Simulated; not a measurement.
# CsTeAg5Se2, r2SCAN: a self-consistent calculation at fixed positions

Program: an electronic-structure code (development build), plane waves with its own PAW datasets. The cell is a known structure type with other elements put in, at an estimated volume. It was generated, and needn't be a real material.

## Input

Lengths are in Å, energies in eV and positions fractional. Keys for the starting density, mixing and convergence are left out.

```yaml
crystal:
  lattice:
    - [4.326713, 0.0, 0.0]
    - [0.0, 4.326713, 0.0]
    - [0.0, 0.0, 11.276521]
  atoms:
    - { symbol: Cs, position: [0.5, 0.5, 0.5] }
    - { symbol: Te, position: [0.5, 0.5, 0.0] }
    - { symbol: Ag, position: [0.0, 0.0, 0.0] }
    - { symbol: Ag, position: [0.0, 0.5, 0.19644] }
    - { symbol: Ag, position: [0.5, 0.0, 0.19644] }
    - { symbol: Ag, position: [0.0, 0.5, 0.80356] }
    - { symbol: Ag, position: [0.5, 0.0, 0.80356] }
    - { symbol: Se, position: [0.0, 0.0, 0.31865] }
    - { symbol: Se, position: [0.0, 0.0, 0.68135] }
kpoints:
  mp_grid: { grid: [4, 4, 2], shift: [0.5, 0.5, 0.5] }
magnetization:
  spin_polarized: false
scf:
  occupations: { method: gaussian, width: 0.0668 }
  lower_state_search: "off"
hamiltonian:
  pseudopotentials: { kind: paw }
  xc: r2scan
basis:
  ecutwfc: 500
```

## Result

- Free energy: -61660.1551 eV per cell, -6851.1283 eV per atom (its zero depends on the PAW datasets)
- Energy extrapolated to zero smearing: -61660.1551 eV per cell
- Valence electrons: 152
- k-points at the start of the run: 3
- Spin: not polarised

Electrons near each atom are the smooth valence density's integral over a sphere (radii in Å: Cs 1.40, Te 1.40, Ag 1.40, Se 1.40). The spheres may overlap, only waves up to 11 Å⁻¹ are summed, and the values aren't ionic charges.

| Atom | Electrons |
|---|---|
| Cs 1 | 6.71 |
| Te 2 | 14.12 |
| Ag 3 | 17.97 |
| Ag 4 | 18.11 |
| Ag 5 | 18.11 |
| Ag 6 | 18.11 |
| Ag 7 | 18.11 |
| Se 8 | 15.19 |
| Se 9 | 15.19 |

Long-wave Fourier components of the smooth valence density, as its integral over the cell times exp(-iG·r), in electrons:

| h k l | d, Å | Re | Im |
|---|---|---|---|
| 0 0 1 | 11.277 | 36.8 | 0.00 |
| 0 0 2 | 5.638 | -34.3 | 0.00 |
| 0 1 0 | 4.327 | 24.6 | 0.00 |
| 1 0 0 | 4.327 | 24.6 | 0.00 |
| 0 1 1 | 4.040 | -2.68 | 0.00 |
| 0 1 -1 | 4.040 | -2.68 | 0.00 |
| 1 0 1 | 4.040 | -2.68 | 0.00 |
| 1 0 -1 | 4.040 | -2.68 | 0.00 |
| 0 0 3 | 3.759 | -3.82 | 0.00 |
| 0 1 2 | 3.433 | -15.8 | 0.00 |
| 0 1 -2 | 3.433 | -15.8 | 0.00 |
| 1 0 2 | 3.433 | -15.8 | 0.00 |
| 1 0 -2 | 3.433 | -15.8 | 0.00 |
| 1 1 0 | 3.059 | -3.75 | 0.00 |

This state isn't known to be the ground state.
